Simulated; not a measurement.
# Ag2Ga2Se4, LDA: a self-consistent calculation at fixed positions

Program: an electronic-structure code (development build), plane waves with its own PAW datasets. The cell is strained, with displaced atoms. It was generated, and needn't be a real material.

## Input

Lengths are in Å, energies in eV and positions fractional. Keys for the starting density, mixing and convergence are left out.

```yaml
crystal:
  lattice:
    - [-0.016562, 5.900582, 0.029364]
    - [5.963419, -0.016562, 0.045394]
    - [2.932085, 2.915266, -5.440534]
  atoms:
    - { symbol: Ag, position: [0.981407, 0.016008, 0.00357] }
    - { symbol: Ag, position: [0.76737, 0.234501, 0.48308] }
    - { symbol: Ga, position: [0.486822, 0.546832, 0.984235] }
    - { symbol: Ga, position: [0.239185, 0.734873, 0.504377] }
    - { symbol: Se, position: [0.37254, 0.37058, 0.767855] }
    - { symbol: Se, position: [0.622941, 0.138401, 0.238657] }
    - { symbol: Se, position: [0.87166, 0.845971, 0.761019] }
    - { symbol: Se, position: [0.14977, 0.626453, 0.252777] }
kpoints:
  mp_grid: { grid: [4, 4, 4], shift: [0.5, 0.0, 0.5] }
magnetization:
  spin_polarized: false
scf:
  occupations: { method: fermi_dirac }
  lower_state_search: "off"
hamiltonian:
  pseudopotentials: { kind: paw }
  xc: lda
basis:
  ecutwfc: 420
```

## Result

- Free energy: -43865.7147 eV per cell, -5483.2143 eV per atom (its zero depends on the PAW datasets)
- Energy extrapolated to zero smearing: -43865.7136 eV per cell
- Valence electrons: 128
- k-points at the start of the run: 32
- Spin: not polarised

Electrons near each atom are the smooth valence density's integral over a sphere (radii in Å: Ag 1.40, Ga 1.40, Se 1.40). The spheres may overlap, only waves up to 11 Å⁻¹ are summed, and the values aren't ionic charges.

| Atom | Electrons |
|---|---|
| Ag 1 | 18.22 |
| Ag 2 | 18.18 |
| Ga 3 | 12.20 |
| Ga 4 | 12.05 |
| Se 5 | 15.06 |
| Se 6 | 15.15 |
| Se 7 | 15.16 |
| Se 8 | 15.18 |

Long-wave Fourier components of the smooth valence density, as the integral over the cell of the density times exp(-iG·r), in electrons:

| h k l | d, Å | Re | Im |
|---|---|---|---|
| 0 0 1 | 5.477 | 3.33 | -0.83 |
| 0 1 0 | 5.271 | 3.72 | -3.01 |
| 1 0 0 | 5.216 | 5.82 | 4.69 |
| 0 1 1 | 5.204 | 0.94 | 2.91 |
| 1 0 1 | 5.173 | 1.94 | -3.49 |
| 1 -1 0 | 4.206 | -0.73 | 8.94 |
| 1 1 1 | 4.182 | 0.02 | -7.27 |
| 1 1 0 | 3.353 | 45.8 | 45.7 |
| 1 -1 1 | 3.342 | 48.8 | 50.8 |
| 1 -1 -1 | 3.330 | 43.5 | -44.5 |
| 1 1 2 | 3.296 | 42.7 | -42.4 |
| 0 1 -1 | 3.135 | 7.60 | 6.08 |
| 1 0 -1 | 3.119 | 0.41 | -2.62 |
| 0 1 2 | 3.093 | 8.23 | -7.02 |

This state isn't known to be the ground state.
